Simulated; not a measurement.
# Cd2Ni2F8, PBE: a self-consistent calculation at fixed positions

Program: an electronic-structure code (development build), plane waves with its own PAW datasets. The cell is a known structure type with other elements put in, then strained and with its atoms displaced. It was generated, and needn't be a real material.

## Input

Lengths are in Å, energies in eV and positions fractional. Keys for the starting density, mixing and convergence are left out.

```yaml
crystal:
  lattice:
    - [0.015976, 5.312852, -0.061916]
    - [5.229111, 0.015976, 0.024427]
    - [2.598887, 2.724377, -4.910807]
  atoms:
    - { symbol: Cd, position: [0.253429, 0.252855, 0.496754] }
    - { symbol: Cd, position: [0.759117, 0.752345, 0.495197] }
    - { symbol: Ni, position: [0.500362, 0.008301, 0.000563] }
    - { symbol: Ni, position: [0.993221, 0.496735, 0.005222] }
    - { symbol: F, position: [0.815479, 0.313401, 0.738812] }
    - { symbol: F, position: [0.309607, 0.446079, 0.746192] }
    - { symbol: F, position: [0.447775, 0.944507, 0.744624] }
    - { symbol: F, position: [0.943981, 0.80834, 0.74309] }
    - { symbol: F, position: [0.699021, 0.560941, 0.242552] }
    - { symbol: F, position: [0.188007, 0.696086, 0.257961] }
    - { symbol: F, position: [0.053175, 0.191701, 0.259143] }
    - { symbol: F, position: [0.553342, 0.0558, 0.25584] }
kpoints:
  mp_grid: { grid: [4, 4, 4], shift: [0.0, 0.0, 0.5] }
magnetization:
  spin_polarized: false
scf:
  occupations: { method: cold, width: 0.2135 }
  lower_state_search: "off"
hamiltonian:
  pseudopotentials: { kind: paw }
  xc: pbe
basis:
  ecutwfc: 420
```

## Result

- Free energy: -34653.7757 eV per cell, -2887.8146 eV per atom (its zero depends on the PAW datasets)
- Energy extrapolated to zero smearing: -34653.7895 eV per cell
- Valence electrons: 132
- k-points at the start of the run: 32
- Spin: not polarised

Electrons near each atom are the smooth valence density's integral over a sphere (radii in Å: Cd 1.40, Ni 1.38, F 0.96). The spheres may overlap, only waves up to 11 Å⁻¹ are summed, and the values aren't ionic charges.

| Atom | Electrons |
|---|---|
| Cd 1 | 18.67 |
| Cd 2 | 18.69 |
| Ni 3 | 18.34 |
| Ni 4 | 18.57 |
| F 5 | 6.74 |
| F 6 | 6.73 |
| F 7 | 6.72 |
| F 8 | 6.72 |
| F 9 | 6.77 |
| F 10 | 6.74 |
| F 11 | 6.73 |
| F 12 | 6.74 |

Long-wave Fourier components of the smooth valence density, as its integral over the cell times exp(-iG·r), in electrons:

| h k l | d, Å | Re | Im |
|---|---|---|---|
| 0 0 1 | 4.891 | -3.58 | -1.39 |
| 1 0 1 | 4.715 | -0.83 | 0.32 |
| 0 1 0 | 4.630 | -0.03 | -0.74 |
| 1 0 0 | 4.622 | 1.16 | 0.88 |
| 0 1 1 | 4.593 | -0.22 | -0.76 |
| 1 1 1 | 3.738 | -7.39 | -0.66 |
| 1 -1 0 | 3.715 | -7.48 | -1.91 |
| 1 -1 1 | 2.992 | -53.6 | -0.76 |
| 1 1 2 | 2.984 | -53.7 | 1.11 |
| 1 1 0 | 2.956 | -53.8 | 1.11 |
| 1 -1 -1 | 2.925 | -51.8 | -0.63 |
| 1 0 2 | 2.809 | 1.28 | -0.05 |
| 0 1 -1 | 2.779 | -0.58 | -0.66 |
| 0 1 2 | 2.755 | -0.17 | 0.34 |

This state isn't known to be the ground state.
